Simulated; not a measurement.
# O12Re4, a composed functional: a self-consistent calculation at fixed positions

Program: an electronic-structure code (development build), plane waves with its own PAW datasets. The cell matches entry 1523942 of the Crystallography Open Database, at 0.988 times its volume per atom.

## Input

Lengths are in Å, energies in eV and positions fractional. Keys for the starting density, mixing and convergence are left out.

```yaml
crystal:
  lattice:
    - [-3.69744416, 3.69744416, 3.69744416]
    - [3.69744416, -3.69744416, 3.69744416]
    - [3.69744416, 3.69744416, -3.69744416]
  atoms:
    - { symbol: O, position: [0.498, 0.273, 0.225] }
    - { symbol: O, position: [0.048, 0.273, 0.775] }
    - { symbol: O, position: [0.502, 0.727, 0.775] }
    - { symbol: O, position: [0.952, 0.727, 0.225] }
    - { symbol: O, position: [0.225, 0.498, 0.273] }
    - { symbol: O, position: [0.775, 0.048, 0.273] }
    - { symbol: O, position: [0.775, 0.502, 0.727] }
    - { symbol: O, position: [0.225, 0.952, 0.727] }
    - { symbol: O, position: [0.273, 0.225, 0.498] }
    - { symbol: O, position: [0.273, 0.775, 0.048] }
    - { symbol: O, position: [0.727, 0.775, 0.502] }
    - { symbol: O, position: [0.727, 0.225, 0.952] }
    - { symbol: Re, position: [0.5, 0.5, 0.5] }
    - { symbol: Re, position: [0.0, 0.0, 0.5] }
    - { symbol: Re, position: [0.5, 0.0, 0.0] }
    - { symbol: Re, position: [0.0, 0.5, 0.0] }
kpoints:
  mp_grid: { grid: [4, 4, 4], shift: [0.5, 0.5, 0.5] }
magnetization:
  spin_polarized: false
scf:
  occupations: { method: fermi_dirac }
  lower_state_search: "off"
hamiltonian:
  pseudopotentials: { kind: paw }
  xc: { exchange: { rpbe: 0.52, b88: 0.48 }, correlation: pbe }
basis:
  ecutwfc: 420
```

## Result

- Free energy: -50395.6606 eV per cell, -3149.7288 eV per atom (its zero depends on the PAW datasets)
- Energy extrapolated to zero smearing: -50395.5805 eV per cell
- Valence electrons: 132
- k-points at the start of the run: 7
- Spin: not polarised

Electrons near each atom are the smooth valence density's integral over a sphere (radii in Å: O 0.95, Re 1.40). The spheres may overlap, only waves up to 11 Å⁻¹ are summed, and the values aren't ionic charges.

| Atom | Electrons |
|---|---|
| O 1 | 5.84 |
| O 2 | 5.84 |
| O 3 | 5.84 |
| O 4 | 5.84 |
| O 5 | 5.84 |
| O 6 | 5.84 |
| O 7 | 5.84 |
| O 8 | 5.84 |
| O 9 | 5.84 |
| O 10 | 5.84 |
| O 11 | 5.84 |
| O 12 | 5.84 |
| Re 13 | 15.12 |
| Re 14 | 15.12 |
| Re 15 | 15.12 |
| Re 16 | 15.12 |

Long-wave Fourier components of the smooth valence density, as the integral over the cell of the density times exp(-iG·r), in electrons:

| h k l | d, Å | Re | Im |
|---|---|---|---|
| 0 0 1 | 5.229 | -0.22 | 0.00 |
| 0 1 0 | 5.229 | -0.22 | 0.00 |
| 0 1 -1 | 5.229 | -0.22 | 0.00 |
| 1 0 0 | 5.229 | -0.22 | 0.00 |
| 1 0 -1 | 5.229 | -0.22 | 0.00 |
| 1 -1 0 | 5.229 | -0.22 | 0.00 |
| 1 1 -1 | 3.697 | -56.2 | 0.00 |
| 1 -1 1 | 3.697 | -56.2 | 0.00 |
| 1 -1 -1 | 3.697 | -56.2 | 0.00 |
| 0 2 -1 | 3.019 | -0.64 | 0.00 |
| 1 0 1 | 3.019 | -0.64 | 0.00 |
| 1 1 0 | 3.019 | -0.64 | 0.00 |
| 1 1 -2 | 3.019 | -0.64 | 0.00 |
| 0 1 1 | 3.019 | -0.64 | 0.00 |

This state isn't known to be the ground state.
